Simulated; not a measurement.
# C2OSH6, r2SCAN: a self-consistent calculation at fixed positions

Program: an electronic-structure code (development build), plane waves with its own PAW datasets. The system is an isolated atom, molecule or cluster in a periodic box.

## Input

Lengths are in Å, energies in eV and positions fractional. Keys for the starting density, mixing and convergence are left out.

```yaml
crystal:
  lattice:
    - [11.168903, 0.0, 0.0]
    - [0.0, 12.951058, 0.0]
    - [0.0, 0.0, 13.475945]
  atoms:
    - { symbol: C, position: [0.49403846, 0.568807424, 0.591076493] }
    - { symbol: O, position: [0.443984482, 0.519830156, 0.507788662] }
    - { symbol: C, position: [0.470817751, 0.414377917, 0.511065553] }
    - { symbol: S, position: [0.408911374, 0.352642358, 0.401589997] }
    - { symbol: H, position: [0.591088626, 0.561931519, 0.590807906] }
    - { symbol: H, position: [0.459578805, 0.534974427, 0.661093028] }
    - { symbol: H, position: [0.471801135, 0.647357642, 0.597232222] }
    - { symbol: H, position: [0.569015622, 0.409901474, 0.507704702] }
    - { symbol: H, position: [0.439573149, 0.380152783, 0.583094978] }
    - { symbol: H, position: [0.428454496, 0.42592117, 0.338906972] }
kpoints:
  mp_grid: { grid: [1, 1, 1], shift: [0.0, 0.0, 0.0] }
magnetization:
  spin_polarized: false
scf:
  occupations: { method: fermi_dirac }
  lower_state_search: "off"
hamiltonian:
  pseudopotentials: { kind: paw }
  xc: r2scan
basis:
  ecutwfc: 500
```

## Result

- Free energy: -2072.7410 eV per cell, -207.2741 eV per atom (its zero depends on the PAW datasets)
- Energy extrapolated to zero smearing: -2072.7410 eV per cell
- Valence electrons: 26
- k-points at the start of the run: 1
- Spin: not polarised

Electrons near each atom are the smooth valence density's integral over a sphere (radii in Å: C 1.06, O 0.95, S 1.32, H 0.66). The spheres may overlap, only waves up to 11 Å⁻¹ are summed, and the values aren't ionic charges.

| Atom | Electrons |
|---|---|
| C 1 | 4.84 |
| O 2 | 6.02 |
| C 3 | 4.68 |
| S 4 | 5.72 |
| H 5 | 0.90 |
| H 6 | 0.87 |
| H 7 | 0.94 |
| H 8 | 0.89 |
| H 9 | 0.85 |
| H 10 | 0.82 |

Long-wave Fourier components of the smooth valence density, as its integral over the cell times exp(-iG·r), in electrons:

| h k l | d, Å | Re | Im |
|---|---|---|---|
| 0 0 1 | 13.476 | -22.3 | 0.81 |
| 0 1 0 | 12.951 | -21.0 | -4.52 |
| 1 0 0 | 11.169 | -23.1 | -6.27 |
| 0 1 1 | 9.338 | 14.0 | 2.08 |
| 0 1 -1 | 9.338 | 22.3 | 5.41 |
| 1 0 1 | 8.599 | 18.2 | 3.94 |
| 1 0 -1 | 8.599 | 21.5 | 6.55 |
| 1 1 0 | 8.458 | 16.2 | 8.12 |
| 1 -1 0 | 8.458 | 21.4 | 1.19 |
| 1 1 1 | 7.164 | -9.85 | -3.61 |
| 1 1 -1 | 7.164 | -18.8 | -10.1 |
| 1 -1 1 | 7.164 | -20.9 | -0.57 |
| 1 -1 -1 | 7.164 | -15.8 | -1.55 |
| 0 0 2 | 6.738 | 13.6 | -1.81 |

This state isn't known to be the ground state.
